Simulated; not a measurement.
# NiMn3N, PBE: a self-consistent calculation at fixed positions

Program: an electronic-structure code (development build), plane waves with its own PAW datasets. The cell matches entry 1009044 of the Crystallography Open Database, at 0.989 times its volume per atom.

## Input

Lengths are in Å, energies in eV and positions fractional. Keys for the starting density, mixing and convergence are left out.

```yaml
crystal:
  lattice:
    - [3.872124, 0.0, 0.0]
    - [0.0, 3.872124, 0.0]
    - [0.0, 0.0, 3.872124]
  atoms:
    - { symbol: Ni, position: [0.0, 0.0, 0.0] }
    - { symbol: Mn, position: [0.0, 0.5, 0.5] }
    - { symbol: Mn, position: [0.5, 0.0, 0.5] }
    - { symbol: Mn, position: [0.5, 0.5, 0.0] }
    - { symbol: "N", position: [0.5, 0.5, 0.5] }
kpoints:
  mp_grid: { grid: [5, 5, 5], shift: [0.0, 0.0, 0.0] }
magnetization:
  spin_polarized: false
scf:
  occupations: { method: fermi_dirac }
  lower_state_search: "off"
hamiltonian:
  pseudopotentials: { kind: paw }
  xc: pbe
basis:
  ecutwfc: 420
```

## Result

- Free energy: -17920.0798 eV per cell, -3584.0160 eV per atom (its zero depends on the PAW datasets)
- Energy extrapolated to zero smearing: -17919.9321 eV per cell
- Valence electrons: 68
- k-points at the start of the run: 10
- Spin: not polarised

Electrons near each atom are the smooth valence density's integral over a sphere (radii in Å: Ni 1.38, Mn 1.40, N 1.02). The spheres may overlap, only waves up to 11 Å⁻¹ are summed, and the values aren't ionic charges.

| Atom | Electrons |
|---|---|
| Ni 1 | 17.50 |
| Mn 2 | 14.97 |
| Mn 3 | 14.97 |
| Mn 4 | 14.97 |
| N 5 | 5.21 |

Long-wave Fourier components of the smooth valence density, as its integral over the cell times exp(-iG·r), in electrons:

| h k l | d, Å | Re | Im |
|---|---|---|---|
| 0 0 1 | 3.872 | -0.62 | 0.00 |
| 0 1 0 | 3.872 | -0.62 | 0.00 |
| 1 0 0 | 3.872 | -0.62 | 0.00 |
| 0 1 1 | 2.738 | 6.21 | 0.00 |
| 0 1 -1 | 2.738 | 6.21 | 0.00 |
| 1 0 1 | 2.738 | 6.21 | 0.00 |
| 1 0 -1 | 2.738 | 6.21 | 0.00 |
| 1 1 0 | 2.738 | 6.21 | 0.00 |
| 1 -1 0 | 2.738 | 6.21 | 0.00 |
| 1 1 1 | 2.236 | 33.8 | 0.00 |
| 1 1 -1 | 2.236 | 33.8 | 0.00 |
| 1 -1 1 | 2.236 | 33.8 | 0.00 |
| 1 -1 -1 | 2.236 | 33.8 | 0.00 |
| 0 0 2 | 1.936 | 33.7 | 0.00 |

This state isn't known to be the ground state.
